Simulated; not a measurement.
# Au5Ca, PBE: a self-consistent calculation at fixed positions

Program: an electronic-structure code (development build), plane waves with its own PAW datasets. The cell is a known structure type with other elements put in, then strained and with its atoms displaced. It was generated, and needn't be a real material.

## Input

Lengths are in Å, energies in eV and positions fractional. Keys for the starting density, mixing and convergence are left out.

```yaml
crystal:
  lattice:
    - [5.478731, -0.090837, -0.108273]
    - [-2.818032, 4.886717, -0.049626]
    - [-0.083515, -0.092417, 4.274401]
  atoms:
    - { symbol: Au, position: [0.367057, 0.719431, 0.023976] }
    - { symbol: Au, position: [0.75189, 0.376111, 0.964967] }
    - { symbol: Ca, position: [0.007081, 0.061104, 0.041606] }
    - { symbol: Au, position: [0.524518, 0.980665, 0.595609] }
    - { symbol: Au, position: [0.533782, 0.50034, 0.508169] }
    - { symbol: Au, position: [0.940993, 0.45489, 0.439041] }
kpoints:
  mp_grid: { grid: [4, 4, 4], shift: [0.5, 0.0, 0.5] }
magnetization:
  spin_polarized: false
scf:
  occupations: { method: fermi_dirac }
  lower_state_search: "off"
hamiltonian:
  pseudopotentials: { kind: paw }
  xc: pbe
basis:
  ecutwfc: 420
```

## Result

- Free energy: -67559.9237 eV per cell, -11259.9873 eV per atom (its zero depends on the PAW datasets)
- Energy extrapolated to zero smearing: -67559.8922 eV per cell
- Valence electrons: 105
- k-points at the start of the run: 32
- Spin: not polarised

Electrons near each atom are the smooth valence density's integral over a sphere (radii in Å: Au 1.40, Ca 1.40). The spheres may overlap, only waves up to 11 Å⁻¹ are summed, and the values aren't ionic charges.

| Atom | Electrons |
|---|---|
| Au 1 | 18.20 |
| Au 2 | 18.68 |
| Ca 3 | 8.46 |
| Au 4 | 18.38 |
| Au 5 | 18.12 |
| Au 6 | 18.65 |

Long-wave Fourier components of the smooth valence density, as its integral over the cell times exp(-iG·r), in electrons:

| h k l | d, Å | Re | Im |
|---|---|---|---|
| 0 1 0 | 4.836 | -22.2 | -0.91 |
| 1 -1 0 | 4.835 | -28.6 | 3.73 |
| 1 0 0 | 4.695 | -18.7 | 14.9 |
| 0 0 1 | 4.269 | -4.70 | 2.74 |
| 0 1 -1 | 3.273 | 6.71 | -4.50 |
| 1 0 -1 | 3.250 | 12.9 | 6.62 |
| 1 -1 -1 | 3.222 | -3.17 | 7.80 |
| 1 -1 1 | 3.179 | 0.28 | 0.27 |
| 0 1 1 | 3.133 | 8.44 | 11.0 |
| 1 0 1 | 3.074 | 5.23 | -17.1 |
| 1 -2 0 | 2.820 | 14.6 | 12.7 |
| 1 1 0 | 2.737 | 12.5 | -23.8 |
| 2 -1 0 | 2.737 | 13.2 | -12.0 |
| 0 2 0 | 2.418 | 20.9 | 9.89 |

This state isn't known to be the ground state.
